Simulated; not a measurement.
# Cr4O6, r2SCAN: a self-consistent calculation at fixed positions

Program: an electronic-structure code (development build), plane waves with its own PAW datasets. The cell matches entry 1011067 of the Crystallography Open Database, at 1.000 times its volume per atom.

## Input

Lengths are in Å, energies in eV and positions fractional. Keys for the starting density, mixing and convergence are left out.

```yaml
crystal:
  lattice:
    - [5.35, 0.0, 0.0]
    - [3.06863, 4.38246, 0.0]
    - [3.06863, 1.59743, 4.08096]
  atoms:
    - { symbol: Cr, position: [0.1, 0.1, 0.1], spin: 3.0 }
    - { symbol: Cr, position: [0.4, 0.4, 0.4], spin: -3.0 }
    - { symbol: Cr, position: [0.9, 0.9, 0.9], spin: 3.0 }
    - { symbol: Cr, position: [0.6, 0.6, 0.6], spin: -3.0 }
    - { symbol: O, position: [0.7, 0.8, 0.25] }
    - { symbol: O, position: [0.25, 0.7, 0.8] }
    - { symbol: O, position: [0.8, 0.25, 0.7] }
    - { symbol: O, position: [0.3, 0.2, 0.75] }
    - { symbol: O, position: [0.75, 0.3, 0.2] }
    - { symbol: O, position: [0.2, 0.75, 0.3] }
kpoints:
  mp_grid: { grid: [5, 5, 5], shift: [0.5, 0.5, 0.5] }
magnetization:
  spin_polarized: true
scf:
  occupations: { method: fermi_dirac }
hamiltonian:
  pseudopotentials: { kind: paw }
  xc: r2scan
basis:
  ecutwfc: 500
```

## Result

- Free energy: -16916.4704 eV per cell, -1691.6470 eV per atom (its zero depends on the PAW datasets)
- Energy extrapolated to zero smearing: -16916.3821 eV per cell
- Valence electrons: 92
- k-points at the start of the run: 23
- Spin: collinear
- Total spin moment of the cell: about 0.0 μB

Electrons near each atom are the smooth valence density's integral over a sphere (radii in Å: Cr 1.40, O 0.95). The spheres may overlap, only waves up to 11 Å⁻¹ are summed, and the values aren't ionic charges. The spin moments are the program's own, from other spheres that don't overlap.

| Atom | Electrons | Spin moment, μB |
|---|---|---|
| Cr 1 | 18.85 | 0.25 |
| Cr 2 | 18.85 | -0.25 |
| Cr 3 | 18.85 | 0.25 |
| Cr 4 | 18.85 | -0.25 |
| O 5 | 6.57 | 0.00 |
| O 6 | 6.57 | 0.00 |
| O 7 | 6.57 | 0.00 |
| O 8 | 6.57 | 0.00 |
| O 9 | 6.57 | 0.00 |
| O 10 | 6.57 | 0.00 |

Long-wave Fourier components of the smooth valence density, as its integral over the cell times exp(-iG·r), in electrons:

| h k l | d, Å | Re | Im |
|---|---|---|---|
| 0 1 1 | 3.620 | 21.8 | 0.00 |
| 1 0 1 | 3.620 | 21.8 | 0.00 |
| 1 1 0 | 3.620 | 21.8 | 0.00 |
| 1 2 1 | 2.659 | -35.1 | 0.00 |
| 1 1 2 | 2.659 | -35.1 | 0.00 |
| 2 1 1 | 2.659 | -35.1 | 0.00 |
| 1 0 -1 | 2.470 | 24.6 | 0.00 |
| 1 -1 0 | 2.470 | 24.6 | 0.00 |
| 0 1 -1 | 2.470 | 24.6 | 0.00 |
| 2 2 2 | 2.263 | -45.5 | 0.00 |
| 0 1 2 | 2.168 | -8.29 | 0.00 |
| 0 2 1 | 2.168 | 8.29 | 0.00 |
| 1 0 2 | 2.168 | 8.29 | 0.00 |
| 1 2 0 | 2.168 | -8.29 | 0.00 |

This state isn't known to be the ground state.
